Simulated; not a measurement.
# Se6Ge2Tl2, PBE: a self-consistent calculation at fixed positions

Program: an electronic-structure code (development build), plane waves with its own PAW datasets. The cell is a known structure type with other elements put in, then strained and with its atoms displaced. It was generated, and needn't be a real material.

## Input

Lengths are in Å, energies in eV and positions fractional. Keys for the starting density, mixing and convergence are left out.

```yaml
crystal:
  lattice:
    - [-2.687744, 0.037236, 6.568005]
    - [6.156655, -0.001013, 0.147882]
    - [1.733461, 6.18661, 3.392569]
  atoms:
    - { symbol: Se, position: [0.081456, 0.102046, 0.878723] }
    - { symbol: Se, position: [0.913483, 0.481256, 0.124379] }
    - { symbol: Ge, position: [0.730463, 0.812973, 0.0222] }
    - { symbol: Ge, position: [0.748023, 0.355066, 0.956258] }
    - { symbol: Se, position: [0.511546, 0.973511, 0.111887] }
    - { symbol: Se, position: [0.639892, 0.595902, 0.862094] }
    - { symbol: Se, position: [0.686878, 0.560882, 0.361763] }
    - { symbol: Se, position: [0.054656, 0.41337, 0.676062] }
    - { symbol: Tl, position: [0.082832, 0.039941, 0.399527] }
    - { symbol: Tl, position: [0.433596, 0.90575, 0.676215] }
kpoints:
  mp_grid: { grid: [3, 4, 3], shift: [0.0, 0.5, 0.5] }
magnetization:
  spin_polarized: false
scf:
  occupations: { method: fermi_dirac }
  lower_state_search: "off"
hamiltonian:
  pseudopotentials: { kind: paw }
  xc: pbe
basis:
  ecutwfc: 420
```

## Result

- Free energy: -64285.9143 eV per cell, -6428.5914 eV per atom (its zero depends on the PAW datasets)
- Energy extrapolated to zero smearing: -64285.8326 eV per cell
- Valence electrons: 150
- k-points at the start of the run: 18
- Spin: not polarised

Electrons near each atom are the smooth valence density's integral over a sphere (radii in Å: Se 1.40, Ge 1.40, Tl 1.40). The spheres may overlap, only waves up to 11 Å⁻¹ are summed, and the values aren't ionic charges.

| Atom | Electrons |
|---|---|
| Se 1 | 15.41 |
| Se 2 | 15.55 |
| Ge 3 | 14.13 |
| Ge 4 | 14.68 |
| Se 5 | 15.65 |
| Se 6 | 15.83 |
| Se 7 | 15.19 |
| Se 8 | 15.29 |
| Tl 9 | 11.16 |
| Tl 10 | 11.20 |

Long-wave Fourier components of the smooth valence density, as its integral over the cell times exp(-iG·r), in electrons:

| h k l | d, Å | Re | Im |
|---|---|---|---|
| 0 0 1 | 6.168 | 35.9 | 8.27 |
| 1 0 1 | 5.868 | 9.48 | 36.4 |
| 1 0 0 | 5.813 | 7.11 | 35.7 |
| 1 -1 0 | 5.402 | 2.77 | -6.08 |
| 0 1 1 | 5.222 | 8.48 | -0.94 |
| 0 1 0 | 5.207 | -9.34 | 3.01 |
| 1 -1 1 | 4.075 | -20.7 | 2.44 |
| 1 -1 -1 | 4.053 | 11.4 | -4.55 |
| 1 1 1 | 3.736 | -2.59 | -4.39 |
| 1 0 2 | 3.512 | -12.6 | 22.2 |
| 1 0 -1 | 3.477 | -18.0 | 21.4 |
| 0 1 2 | 3.352 | 12.2 | -4.23 |
| 0 1 -1 | 3.340 | -5.67 | 2.65 |
| 2 -1 1 | 3.334 | -17.3 | -13.0 |

This state isn't known to be the ground state.
